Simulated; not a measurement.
# Sb2NdNi2, a composed functional: a self-consistent calculation at fixed positions

Program: an electronic-structure code (development build), plane waves with its own PAW datasets. The cell is a known structure type with other elements put in, then strained and with its atoms displaced. It was generated, and needn't be a real material.

## Input

Lengths are in Å, energies in eV and positions fractional. Keys for the starting density, mixing and convergence are left out.

```yaml
crystal:
  lattice:
    - [-0.090958, 4.272109, 0.020171]
    - [4.426321, -0.090958, 0.049941]
    - [2.11105, 2.067703, -4.77487]
  atoms:
    - { symbol: Sb, position: [0.326254, 0.415713, 0.300714] }
    - { symbol: Sb, position: [0.573055, 0.627394, 0.748753] }
    - { symbol: Nd, position: [0.055759, 0.020737, 0.007328] }
    - { symbol: Ni, position: [0.777651, 0.254068, 0.467522] }
    - { symbol: Ni, position: [0.213518, 0.778934, 0.475947] }
kpoints:
  mp_grid: { grid: [5, 5, 4], shift: [0.5, 0.5, 0.5] }
magnetization:
  spin_polarized: false
scf:
  occupations: { method: gaussian, width: 0.0142 }
  lower_state_search: "off"
hamiltonian:
  pseudopotentials: { kind: paw }
  xc:
    exchange: { pbe: { weight: 1.0, kappa: 0.729, mu: 0.2053 } }
    correlation: pbesol
basis:
  ecutwfc: 420
```

## Result

- Free energy: -31961.4310 eV per cell, -6392.2862 eV per atom (its zero depends on the PAW datasets)
- Energy extrapolated to zero smearing: -31961.4287 eV per cell
- Valence electrons: 80
- k-points at the start of the run: 50
- Spin: not polarised

Electrons near each atom are the smooth valence density's integral over a sphere (radii in Å: Sb 1.40, Nd 1.40, Ni 1.38). The spheres may overlap, only waves up to 11 Å⁻¹ are summed, and the values aren't ionic charges.

| Atom | Electrons |
|---|---|
| Sb 1 | 13.84 |
| Sb 2 | 13.48 |
| Nd 3 | 11.63 |
| Ni 4 | 18.12 |
| Ni 5 | 18.19 |

Long-wave Fourier components of the smooth valence density, as its integral over the cell times exp(-iG·r), in electrons:

| h k l | d, Å | Re | Im |
|---|---|---|---|
| 0 0 1 | 4.809 | -25.3 | -5.55 |
| 0 1 0 | 4.054 | -5.85 | 0.91 |
| 0 1 1 | 3.983 | -4.49 | 1.19 |
| 1 0 0 | 3.917 | -0.34 | -7.63 |
| 1 0 1 | 3.887 | -9.37 | -6.44 |
| 1 -1 0 | 3.138 | -3.46 | 2.98 |
| 1 1 1 | 3.009 | -4.50 | -5.67 |
| 1 -1 1 | 2.639 | 28.0 | 5.83 |
| 0 1 -1 | 2.625 | 15.8 | 0.13 |
| 1 -1 -1 | 2.617 | 26.0 | -4.57 |
| 1 1 0 | 2.578 | 31.6 | -3.96 |
| 1 0 -1 | 2.576 | 10.5 | 4.97 |
| 0 1 2 | 2.567 | 21.4 | -6.64 |
| 1 0 2 | 2.551 | 21.9 | -0.77 |

This state isn't known to be the ground state.
